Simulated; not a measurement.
# Tb4Cd8, PBE: a self-consistent calculation at fixed positions

Program: an electronic-structure code (development build), plane waves with its own PAW datasets. The cell is a known structure type with other elements put in, at an estimated volume. It was generated, and needn't be a real material.

## Input

Lengths are in Å, energies in eV and positions fractional. Keys for the starting density, mixing and convergence are left out.

```yaml
crystal:
  lattice:
    - [2.47239506, 3.96441341, 4.12246863]
    - [-7.41718517, 3.96441341, 4.12246863]
    - [2.47239506, 3.96441341, -4.12246863]
  atoms:
    - { symbol: Tb, position: [0.157, 0.625, 0.718], spin: 6.0 }
    - { symbol: Tb, position: [0.657, 0.125, 0.718], spin: 6.0 }
    - { symbol: Tb, position: [0.343, 0.875, 0.282], spin: 6.0 }
    - { symbol: Tb, position: [0.843, 0.375, 0.282], spin: 6.0 }
    - { symbol: Cd, position: [0.193, 0.027, 0.888] }
    - { symbol: Cd, position: [0.693, 0.527, 0.888] }
    - { symbol: Cd, position: [0.389, 0.223, 0.28] }
    - { symbol: Cd, position: [0.889, 0.723, 0.28] }
    - { symbol: Cd, position: [0.307, 0.473, 0.112] }
    - { symbol: Cd, position: [0.807, 0.973, 0.112] }
    - { symbol: Cd, position: [0.111, 0.277, 0.72] }
    - { symbol: Cd, position: [0.611, 0.777, 0.72] }
kpoints:
  mp_grid: { grid: [3, 2, 3], shift: [0.0, 0.5, 0.5] }
magnetization:
  spin_polarized: true
scf:
  occupations: { method: fermi_dirac, width: 0.0387 }
hamiltonian:
  pseudopotentials: { kind: paw }
  xc: pbe
basis:
  ecutwfc: 420
```

## Result

- Free energy: -105814.0193 eV per cell, -8817.8349 eV per atom (its zero depends on the PAW datasets)
- Energy extrapolated to zero smearing: -105813.9608 eV per cell
- Valence electrons: 236
- k-points at the start of the run: 9
- Spin: collinear

Electrons near each atom are the smooth valence density's integral over a sphere (radii in Å: Tb 1.40, Cd 1.40). The spheres may overlap, only waves up to 11 Å⁻¹ are summed, and the values aren't ionic charges. The spin moments are the program's own, from other spheres that don't overlap.

| Atom | Electrons | Spin moment, μB |
|---|---|---|
| Tb 1 | 16.62 | 5.80 |
| Tb 2 | 16.62 | 5.80 |
| Tb 3 | 16.62 | 5.80 |
| Tb 4 | 16.62 | 5.80 |
| Cd 5 | 18.82 | 0.00 |
| Cd 6 | 18.82 | 0.00 |
| Cd 7 | 18.82 | 0.01 |
| Cd 8 | 18.82 | 0.01 |
| Cd 9 | 18.82 | 0.00 |
| Cd 10 | 18.82 | 0.00 |
| Cd 11 | 18.82 | 0.01 |
| Cd 12 | 18.82 | 0.01 |

Long-wave Fourier components of the smooth valence density, as the integral over the cell of the density times exp(-iG·r), in electrons:

| h k l | d, Å | Re | Im |
|---|---|---|---|
| 0 0 1 | 5.715 | 28.0 | 0.00 |
| 1 1 0 | 5.715 | -28.0 | 0.00 |
| 0 2 -1 | 4.241 | 9.35 | 0.00 |
| 1 -1 0 | 4.241 | 9.34 | 0.00 |
| 1 1 -1 | 4.122 | -11.2 | 0.00 |
| 1 1 1 | 3.964 | 43.1 | 0.00 |
| 0 2 -2 | 2.941 | 48.4 | 0.00 |
| 2 0 0 | 2.941 | -48.4 | 0.00 |
| 1 3 -1 | 2.941 | -48.3 | 0.00 |
| 1 -1 -1 | 2.941 | 48.4 | 0.00 |
| 1 -1 2 | 2.896 | 85.0 | 0.00 |
| 2 0 1 | 2.896 | 85.0 | 0.00 |
| 0 2 1 | 2.896 | 84.9 | 0.00 |
| 1 3 0 | 2.896 | 85.0 | 0.00 |

This state isn't known to be the ground state. An open f shell has many self-consistent states, and a run often ends in a higher one.
